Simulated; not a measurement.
# Gd2, PBE +U: a self-consistent calculation at fixed positions

Program: an electronic-structure code (development build), plane waves with its own PAW datasets. The cell matches entry 1522526 of the Crystallography Open Database, at 1.005 times its volume per atom.

## Input

Lengths are in Å, energies in eV and positions fractional. Keys for the starting density, mixing and convergence are left out.

```yaml
crystal:
  lattice:
    - [0.0, 4.05631748, 0.0]
    - [2.02815874, -2.02815874, 2.02815874]
    - [-4.05631748, 0.0, 4.05631748]
  atoms:
    - { symbol: Gd, position: [0.0, 0.0, 0.0] }
    - { symbol: Gd, position: [0.5, 0.0, 0.5] }
kpoints:
  mp_grid: { grid: [5, 6, 3], shift: [0.5, 0.5, 0.5] }
magnetization:
  spin_polarized: true
scf:
  occupations: { method: fermi_dirac }
hamiltonian:
  pseudopotentials: { kind: paw }
  xc: pbe
  hubbard:
    projectors: all-electron-ortho-atomic
    sites: [{ species: Gd, l: f, u_eff: 3.75 }]
basis:
  ecutwfc: 420
```

## Result

- Free energy: -18664.1442 eV per cell, -9332.0721 eV per atom (its zero depends on the PAW datasets)
- Energy extrapolated to zero smearing: -18664.0869 eV per cell
- Valence electrons: 36
- k-points at the start of the run: 45 (the crystal's symmetry wasn't imposed)
- Spin: collinear
- Total spin moment of the cell: about -15.7 μB

Electrons near each atom are the smooth valence density's integral over a sphere (radii in Å: Gd 1.40). The spheres may overlap, only waves up to 11 Å⁻¹ are summed, and the values aren't ionic charges. The spin moments are the program's own, from other spheres that don't overlap.

| Atom | Electrons | Spin moment, μB |
|---|---|---|
| Gd 1 | 15.70 | -7.50 |
| Gd 2 | 15.70 | -7.50 |

Long-wave Fourier components of the smooth valence density, as its integral over the cell times exp(-iG·r), in electrons:

| h k l | d, Å | Re | Im |
|---|---|---|---|
| 0 0 2 | 2.868 | 19.8 | 0.00 |
| 0 1 0 | 2.868 | 19.8 | 0.00 |
| 1 0 1 | 2.868 | 19.8 | 0.00 |
| 1 0 -1 | 2.868 | 19.8 | 0.00 |
| 1 -1 1 | 2.868 | 19.8 | 0.00 |
| 1 -1 -1 | 2.868 | 19.8 | 0.00 |
| 0 1 2 | 2.028 | 13.4 | 0.00 |
| 0 1 -2 | 2.028 | 13.4 | 0.00 |
| 2 -1 0 | 2.028 | 13.4 | 0.00 |
| 1 0 3 | 1.656 | 9.13 | 0.00 |
| 1 0 -3 | 1.656 | 9.13 | 0.00 |
| 1 1 1 | 1.656 | 9.13 | 0.00 |
| 1 1 -1 | 1.656 | 9.13 | 0.00 |
| 1 -2 1 | 1.656 | 9.13 | 0.00 |

This state isn't known to be the ground state.
